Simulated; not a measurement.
# HoClO4Bi2, PBE +U: a self-consistent calculation at fixed positions

Program: an electronic-structure code (development build), plane waves with its own PAW datasets. The cell matches entry 1526501 of the Crystallography Open Database, at 0.964 times its volume per atom.

## Input

Lengths are in Å, energies in eV and positions fractional. Keys for the starting density, mixing and convergence are left out.

```yaml
crystal:
  lattice:
    - [3.80189206, 0.0, 0.0]
    - [0.0, 3.80189206, 0.0]
    - [0.0, 0.0, 8.77557243]
  atoms:
    - { symbol: Ho, position: [0.0, 0.0, 0.0] }
    - { symbol: Cl, position: [0.0, 0.0, 0.5] }
    - { symbol: O, position: [0.5, 0.0, 0.847] }
    - { symbol: O, position: [0.0, 0.5, 0.847] }
    - { symbol: O, position: [0.5, 0.0, 0.153] }
    - { symbol: O, position: [0.0, 0.5, 0.153] }
    - { symbol: Bi, position: [0.5, 0.5, 0.7191] }
    - { symbol: Bi, position: [0.5, 0.5, 0.2809] }
kpoints:
  mp_grid: { grid: [5, 5, 2], shift: [0.5, 0.5, 0.5] }
magnetization:
  spin_polarized: true
scf:
  occupations: { method: methfessel_paxton, width: 0.1475 }
hamiltonian:
  pseudopotentials: { kind: paw }
  xc: pbe
  hubbard:
    projectors: all-electron-ortho-atomic
    sites: [{ species: Ho, l: f, u_eff: 2.26 }]
basis:
  ecutwfc: 420
```

## Result

- Free energy: -39466.9833 eV per cell, -4933.3729 eV per atom (its zero depends on the PAW datasets)
- Energy extrapolated to zero smearing: -39466.9833 eV per cell
- Valence electrons: 82
- k-points at the start of the run: 25 (the crystal's symmetry wasn't imposed)
- Spin: collinear
- Total spin moment of the cell: about 4.0 μB

Electrons near each atom are the smooth valence density's integral over a sphere (radii in Å: Ho 1.40, Cl 1.28, O 0.95, Bi 1.40). The spheres may overlap, only waves up to 11 Å⁻¹ are summed, and the values aren't ionic charges. The spin moments are the program's own, from other spheres that don't overlap.

| Atom | Electrons | Spin moment, μB |
|---|---|---|
| Ho 1 | 18.98 | 3.91 |
| Cl 2 | 6.21 | 0.00 |
| O 3 | 5.74 | 0.01 |
| O 4 | 5.74 | 0.01 |
| O 5 | 5.74 | 0.01 |
| O 6 | 5.74 | 0.01 |
| Bi 7 | 12.80 | 0.00 |
| Bi 8 | 12.80 | 0.00 |

Eigenvalues of the Hubbard occupation matrices (spin up; spin down):

- Ho 1 4f: 1.00 1.00 1.00 1.00 1.00 1.00 1.00; 0.01 0.02 0.02 0.05 1.00 1.00 1.00

Long-wave Fourier components of the smooth valence density, as its integral over the cell times exp(-iG·r), in electrons:

| h k l | d, Å | Re | Im |
|---|---|---|---|
| 0 0 1 | 8.776 | 21.2 | 0.00 |
| 0 0 2 | 4.388 | -5.34 | 0.00 |
| 0 1 0 | 3.802 | 0.88 | 0.00 |
| 1 0 0 | 3.802 | 0.88 | 0.00 |
| 0 1 1 | 3.489 | 14.2 | 0.00 |
| 0 1 -1 | 3.489 | 14.2 | 0.00 |
| 1 0 1 | 3.489 | 14.2 | 0.00 |
| 1 0 -1 | 3.489 | 14.2 | 0.00 |
| 0 0 3 | 2.925 | 1.03 | 0.00 |
| 0 1 2 | 2.873 | 30.2 | 0.00 |
| 0 1 -2 | 2.873 | 30.2 | 0.00 |
| 1 0 2 | 2.873 | 30.2 | 0.00 |
| 1 0 -2 | 2.873 | 30.2 | 0.00 |
| 1 1 0 | 2.688 | 12.5 | 0.00 |

This state isn't known to be the ground state. An open f shell has many self-consistent states, and a run often ends in a higher one.
